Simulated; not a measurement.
# Mn3As2, r2SCAN: a self-consistent calculation at fixed positions

Program: an electronic-structure code (development build), plane waves with its own PAW datasets. The cell is a crystal's, with a point defect. It was generated, and needn't be a real material.

## Input

Lengths are in Å, energies in eV and positions fractional. Keys for the starting density, mixing and convergence are left out.

```yaml
crystal:
  lattice:
    - [3.824458, 0.018883, -0.013336]
    - [0.018883, 3.740699, -0.022821]
    - [-0.022213, -0.038012, 6.300083]
  atoms:
    - { symbol: Mn, position: [0.039081, 0.948432, 0.055447] }
    - { symbol: Mn, position: [0.475624, 0.962674, 0.672036] }
    - { symbol: Mn, position: [0.082452, 0.480015, 0.284858] }
    - { symbol: As, position: [0.492, 0.021328, 0.278242] }
    - { symbol: As, position: [0.032969, 0.440079, 0.705247] }
kpoints:
  mp_grid: { grid: [5, 5, 3], shift: [0.0, 0.0, 0.0] }
magnetization:
  spin_polarized: false
scf:
  occupations: { method: tetrahedron }
  lower_state_search: "off"
hamiltonian:
  pseudopotentials: { kind: paw }
  xc: r2scan
basis:
  ecutwfc: 500
```

## Result

- Free energy: -21436.0494 eV per cell, -4287.2099 eV per atom (its zero depends on the PAW datasets)
- Valence electrons: 75
- k-points at the start of the run: 38
- Spin: not polarised

Electrons near each atom are the smooth valence density's integral over a sphere (radii in Å: Mn 1.40, As 1.40). The spheres may overlap, only waves up to 11 Å⁻¹ are summed, and the values aren't ionic charges.

| Atom | Electrons |
|---|---|
| Mn 1 | 14.65 |
| Mn 2 | 14.23 |
| Mn 3 | 14.60 |
| As 4 | 14.42 |
| As 5 | 14.05 |

Long-wave Fourier components of the smooth valence density, as its integral over the cell times exp(-iG·r), in electrons:

| h k l | d, Å | Re | Im |
|---|---|---|---|
| 0 0 1 | 6.300 | -2.64 | -6.26 |
| 1 0 0 | 3.824 | 9.72 | -13.6 |
| 0 1 0 | 3.740 | 11.5 | -0.79 |
| 1 0 -1 | 3.279 | 15.1 | 2.20 |
| 1 0 1 | 3.259 | 8.79 | -1.88 |
| 0 1 -1 | 3.233 | 7.84 | 7.09 |
| 0 1 1 | 3.199 | 7.79 | 0.28 |
| 0 0 2 | 3.150 | -26.0 | -13.3 |
| 1 1 0 | 2.687 | -26.6 | -0.02 |
| 1 -1 0 | 2.661 | -25.8 | 4.64 |
| 1 1 -1 | 2.484 | 9.39 | 3.80 |
| 1 1 1 | 2.460 | 26.9 | -0.22 |
| 1 -1 1 | 2.454 | 13.3 | -9.20 |
| 1 -1 -1 | 2.448 | 19.4 | -5.05 |

This state isn't known to be the ground state.
